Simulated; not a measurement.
# Mn4Ge2Se8, r2SCAN: a self-consistent calculation at fixed positions

Program: an electronic-structure code (development build), plane waves with its own PAW datasets. The cell is a known structure type with other elements put in, at an estimated volume. It was generated, and needn't be a real material.

## Input

Lengths are in Å, energies in eV and positions fractional. Keys for the starting density, mixing and convergence are left out.

```yaml
crystal:
  lattice:
    - [6.529022, 0.0, 0.0]
    - [0.0, 11.507059, 0.0]
    - [0.0, 0.0, 3.665285]
  atoms:
    - { symbol: Mn, position: [0.0622, 0.3222, 0.5] }
    - { symbol: Mn, position: [0.9378, 0.6778, 0.5] }
    - { symbol: Mn, position: [0.5622, 0.1778, 0.5] }
    - { symbol: Mn, position: [0.4378, 0.8222, 0.5] }
    - { symbol: Ge, position: [0.0, 0.0, 0.0] }
    - { symbol: Ge, position: [0.5, 0.5, 0.0] }
    - { symbol: Se, position: [0.2295, 0.0433, 0.5] }
    - { symbol: Se, position: [0.7705, 0.9567, 0.5] }
    - { symbol: Se, position: [0.7295, 0.4567, 0.5] }
    - { symbol: Se, position: [0.2705, 0.5433, 0.5] }
    - { symbol: Se, position: [0.3722, 0.3141, 0.0] }
    - { symbol: Se, position: [0.6278, 0.6859, 0.0] }
    - { symbol: Se, position: [0.8722, 0.1859, 0.0] }
    - { symbol: Se, position: [0.1278, 0.8141, 0.0] }
kpoints:
  mp_grid: { grid: [3, 2, 5], shift: [0.0, 0.5, 0.0] }
magnetization:
  spin_polarized: false
scf:
  occupations: { method: fermi_dirac, width: 0.0453 }
  lower_state_search: "off"
hamiltonian:
  pseudopotentials: { kind: paw }
  xc: r2scan
basis:
  ecutwfc: 500
```

## Result

- Free energy: -68038.2129 eV per cell, -4859.8724 eV per atom (its zero depends on the PAW datasets)
- Energy extrapolated to zero smearing: -68038.1554 eV per cell
- Valence electrons: 216
- k-points at the start of the run: 6
- Spin: not polarised

Electrons near each atom are the smooth valence density's integral over a sphere (radii in Å: Mn 1.40, Ge 1.40, Se 1.40). The spheres may overlap, only waves up to 11 Å⁻¹ are summed, and the values aren't ionic charges.

| Atom | Electrons |
|---|---|
| Mn 1 | 13.99 |
| Mn 2 | 13.99 |
| Mn 3 | 13.99 |
| Mn 4 | 13.99 |
| Ge 5 | 13.57 |
| Ge 6 | 13.57 |
| Se 7 | 15.16 |
| Se 8 | 15.16 |
| Se 9 | 15.16 |
| Se 10 | 15.16 |
| Se 11 | 15.17 |
| Se 12 | 15.17 |
| Se 13 | 15.17 |
| Se 14 | 15.17 |

Long-wave Fourier components of the smooth valence density, as its integral over the cell times exp(-iG·r), in electrons:

| h k l | d, Å | Re | Im |
|---|---|---|---|
| 0 2 0 | 5.753 | 1.09 | 0.00 |
| 1 1 0 | 5.679 | 25.3 | 0.00 |
| 1 -1 0 | 5.679 | 25.3 | 0.00 |
| 1 2 0 | 4.317 | 15.0 | 0.00 |
| 1 -2 0 | 4.317 | -15.0 | 0.00 |
| 0 0 1 | 3.665 | -24.9 | 0.00 |
| 1 3 0 | 3.307 | 33.9 | 0.00 |
| 1 -3 0 | 3.307 | 33.9 | 0.00 |
| 2 0 0 | 3.264 | 5.19 | 0.00 |
| 2 1 0 | 3.141 | 11.1 | 0.00 |
| 2 -1 0 | 3.141 | -11.1 | 0.00 |
| 0 2 1 | 3.091 | -23.2 | 0.00 |
| 0 2 -1 | 3.091 | -23.2 | 0.00 |
| 1 1 1 | 3.079 | 43.1 | 0.00 |

This state isn't known to be the ground state.
